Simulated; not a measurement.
# BrO3K, PBE: a self-consistent calculation at fixed positions

Program: an electronic-structure code (development build), plane waves with its own PAW datasets. The cell is disordered. It was generated, and needn't be a real material.

## Input

Lengths are in Å, energies in eV and positions fractional. Keys for the starting density, mixing and convergence are left out.

```yaml
crystal:
  lattice:
    - [5.188257, 0.749798, 0.176507]
    - [-0.110548, 4.087531, 0.006258]
    - [-0.027014, 0.43485, 4.412266]
  atoms:
    - { symbol: Br, position: [0.721362, 0.608746, 0.72093] }
    - { symbol: O, position: [0.668224, 0.180026, 0.094133] }
    - { symbol: O, position: [0.275615, 0.514706, 0.844395] }
    - { symbol: O, position: [0.473315, 0.106512, 0.764307] }
    - { symbol: K, position: [0.165041, 0.952596, 0.304899] }
kpoints:
  mp_grid: { grid: [4, 5, 4], shift: [0.0, 0.5, 0.5] }
magnetization:
  spin_polarized: false
scf:
  occupations: { method: fermi_dirac }
  lower_state_search: "off"
hamiltonian:
  pseudopotentials: { kind: paw }
  xc: pbe
basis:
  ecutwfc: 420
```

## Result

- Free energy: -6013.3461 eV per cell, -1202.6692 eV per atom (its zero depends on the PAW datasets)
- Energy extrapolated to zero smearing: -6013.2805 eV per cell
- Valence electrons: 34
- k-points at the start of the run: 40
- Spin: not polarised

Electrons near each atom are the smooth valence density's integral over a sphere (radii in Å: Br 1.40, O 0.95, K 1.40). The spheres may overlap, only waves up to 11 Å⁻¹ are summed, and the values aren't ionic charges.

| Atom | Electrons |
|---|---|
| Br 1 | 5.79 |
| O 2 | 5.25 |
| O 3 | 5.28 |
| O 4 | 5.24 |
| K 5 | 7.83 |

Long-wave Fourier components of the smooth valence density, as the integral over the cell of the density times exp(-iG·r), in electrons:

| h k l | d, Å | Re | Im |
|---|---|---|---|
| 1 0 0 | 5.207 | -6.15 | -2.68 |
| 0 0 1 | 4.410 | 4.66 | 4.74 |
| 0 1 0 | 4.043 | 3.76 | -2.65 |
| 1 0 1 | 3.417 | -4.39 | -5.33 |
| 1 1 0 | 3.383 | 2.35 | 3.87 |
| 1 0 -1 | 3.316 | -2.65 | 8.57 |
| 0 1 1 | 3.133 | -2.16 | -12.4 |
| 1 -1 0 | 3.032 | -3.59 | -5.89 |
| 0 1 -1 | 2.847 | -1.52 | 3.58 |
| 1 1 1 | 2.824 | -3.07 | -1.89 |
| 2 0 0 | 2.604 | -6.18 | -5.29 |
| 1 -1 -1 | 2.564 | -0.46 | 3.24 |
| 1 1 -1 | 2.564 | 5.23 | 13.7 |
| 1 -1 1 | 2.438 | -6.73 | 3.25 |

This state isn't known to be the ground state.
